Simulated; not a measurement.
# Se4Gd2C2, PBE: a self-consistent calculation at fixed positions

Program: an electronic-structure code (development build), plane waves with its own PAW datasets. The cell is a known structure type with other elements put in, at an estimated volume. It was generated, and needn't be a real material.

## Input

Lengths are in Å, energies in eV and positions fractional. Keys for the starting density, mixing and convergence are left out.

```yaml
crystal:
  lattice:
    - [0.0, 7.683242, 0.0]
    - [7.683242, 0.0, 0.0]
    - [3.841621, 3.841621, -5.97105818]
  atoms:
    - { symbol: Se, position: [0.77, 0.77, 0.46], spin: 0.0 }
    - { symbol: Se, position: [0.52, 0.02, 0.96], spin: 0.0 }
    - { symbol: Gd, position: [0.0, 0.0, 0.0], spin: 7.0 }
    - { symbol: Gd, position: [0.75, 0.25, 0.5], spin: 7.0 }
    - { symbol: C, position: [0.54, 0.54, 0.92], spin: 0.0 }
    - { symbol: C, position: [0.29, 0.79, 0.42], spin: 0.0 }
    - { symbol: Se, position: [0.23, 0.23, 0.54], spin: 0.0 }
    - { symbol: Se, position: [0.98, 0.48, 0.04], spin: 0.0 }
kpoints:
  mp_grid: { grid: [3, 3, 3], shift: [0.0, 0.0, 0.5] }
magnetization:
  spin_polarized: true
scf:
  occupations: { method: fermi_dirac, width: 0.0666 }
hamiltonian:
  pseudopotentials: { kind: paw }
  xc: pbe
basis:
  ecutwfc: 420
```

## Result

- Free energy: -41032.2140 eV per cell, -5129.0268 eV per atom (its zero depends on the PAW datasets)
- Energy extrapolated to zero smearing: -41032.1580 eV per cell
- Valence electrons: 108
- k-points at the start of the run: 6
- Spin: collinear
- Total spin moment of the cell: about 15.9 μB

Electrons near each atom are the smooth valence density's integral over a sphere (radii in Å: Se 1.40, Gd 1.40, C 1.06). The spheres may overlap, only waves up to 11 Å⁻¹ are summed, and the values aren't ionic charges. The spin moments are the program's own, from other spheres that don't overlap.

| Atom | Electrons | Spin moment, μB |
|---|---|---|
| Se 1 | 14.81 | -0.16 |
| Se 2 | 14.81 | -0.16 |
| Gd 3 | 15.53 | 6.79 |
| Gd 4 | 15.53 | 6.79 |
| C 5 | 2.86 | 1.19 |
| C 6 | 2.86 | 1.19 |
| Se 7 | 14.83 | -0.15 |
| Se 8 | 14.83 | -0.15 |

Long-wave Fourier components of the smooth valence density, as its integral over the cell times exp(-iG·r), in electrons:

| h k l | d, Å | Re | Im |
|---|---|---|---|
| 0 1 0 | 6.462 | 16.3 | -14.7 |
| 1 0 0 | 6.462 | 14.7 | 16.3 |
| 0 1 1 | 6.462 | 16.3 | 14.7 |
| 1 0 1 | 6.462 | 14.7 | -16.3 |
| 1 1 0 | 4.018 | -19.3 | -2.69 |
| 1 1 2 | 4.018 | -19.3 | 2.69 |
| 1 -1 1 | 4.018 | -19.3 | 2.69 |
| 1 -1 -1 | 4.018 | -19.3 | -2.69 |
| 0 2 1 | 3.842 | 80.1 | 0.00 |
| 2 0 1 | 3.842 | 80.1 | 0.00 |
| 0 1 -1 | 3.534 | -0.98 | 2.37 |
| 1 0 -1 | 3.534 | 2.37 | 0.98 |
| 0 1 2 | 3.534 | -0.98 | -2.37 |
| 1 0 2 | 3.534 | 2.37 | -0.98 |

This state isn't known to be the ground state.
